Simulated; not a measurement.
# Mg2In4O8, r2SCAN: a self-consistent calculation at fixed positions

Program: an electronic-structure code (development build), plane waves with its own PAW datasets. The cell is a slab in vacuum. It was generated, and needn't be a real material.

## Input

Lengths are in Å, energies in eV and positions fractional. Keys for the starting density, mixing and convergence are left out.

```yaml
crystal:
  lattice:
    - [6.262655, 0.0, 0.0]
    - [3.130505, -5.421401, 0.0]
    - [0.0, 0.0, 20.89852194]
  atoms:
    - { symbol: Mg, position: [0.176526, 0.160161, 0.50215567] }
    - { symbol: Mg, position: [0.49182, 0.505492, 0.56394325] }
    - { symbol: In, position: [0.661211, 0.658305, 0.40672733] }
    - { symbol: In, position: [0.833306, 0.839878, 0.53416783] }
    - { symbol: In, position: [0.171109, 0.67327, 0.40931935] }
    - { symbol: In, position: [0.667668, 0.175101, 0.40746227] }
    - { symbol: O, position: [0.676929, 0.6723, 0.59033797] }
    - { symbol: O, position: [0.16904, 0.152158, 0.59260577] }
    - { symbol: O, position: [0.154018, 0.668708, 0.59049083] }
    - { symbol: O, position: [0.004874, 0.502401, 0.46781524] }
    - { symbol: O, position: [0.507379, 0.510326, 0.47103805] }
    - { symbol: O, position: [0.992379, 0.996573, 0.47051057] }
    - { symbol: O, position: [0.681922, 0.169653, 0.59327267] }
    - { symbol: O, position: [0.494029, 0.975819, 0.47116572] }
kpoints:
  mp_grid: { grid: [4, 4, 1], shift: [0.0, 0.0, 0.0] }
magnetization:
  spin_polarized: false
scf:
  occupations: { method: fermi_dirac, width: 0.0689 }
  lower_state_search: "off"
hamiltonian:
  pseudopotentials: { kind: paw }
  xc: r2scan
efield:
  axis: 3
  dipole_correction: true
  amplitude: 0.242
basis:
  ecutwfc: 500
```

## Result

- Free energy: -30838.5637 eV per cell, -2202.7546 eV per atom (its zero depends on the PAW datasets)
- Energy extrapolated to zero smearing: -30838.4588 eV per cell
- Valence electrons: 120
- k-points at the start of the run: 10
- Spin: not polarised

Electrons near each atom are the smooth valence density's integral over a sphere (radii in Å: Mg 1.40, In 1.40, O 0.95). The spheres may overlap, only waves up to 11 Å⁻¹ are summed, and the values aren't ionic charges.

| Atom | Electrons |
|---|---|
| Mg 1 | 10.06 |
| Mg 2 | 9.92 |
| In 3 | 11.48 |
| In 4 | 11.61 |
| In 5 | 11.45 |
| In 6 | 11.38 |
| O 7 | 5.42 |
| O 8 | 5.26 |
| O 9 | 5.46 |
| O 10 | 5.67 |
| O 11 | 5.71 |
| O 12 | 5.71 |
| O 13 | 5.42 |
| O 14 | 5.69 |

Long-wave Fourier components of the smooth valence density, as its integral over the cell times exp(-iG·r), in electrons:

| h k l | d, Å | Re | Im |
|---|---|---|---|
| 0 0 1 | 20.898 | -107 | -5.58 |
| 0 0 2 | 10.449 | 73.3 | 8.46 |
| 0 0 3 | 6.966 | -31.3 | -7.83 |
| 1 0 0 | 5.423 | -4.21 | 10.7 |
| 1 1 0 | 5.423 | 6.69 | 9.09 |
| 0 1 0 | 5.421 | -3.71 | 12.6 |
| 1 0 1 | 5.250 | 5.84 | -7.10 |
| 1 0 -1 | 5.250 | -0.18 | -10.2 |
| 1 1 1 | 5.249 | -2.73 | -8.99 |
| 1 1 -1 | 5.249 | -7.10 | -5.98 |
| 0 1 1 | 5.248 | 5.37 | -9.16 |
| 0 1 -1 | 5.248 | -0.73 | -12.4 |
| 0 0 4 | 5.225 | -4.76 | 5.07 |
| 1 0 2 | 4.814 | -3.51 | 1.41 |

This state isn't known to be the ground state.
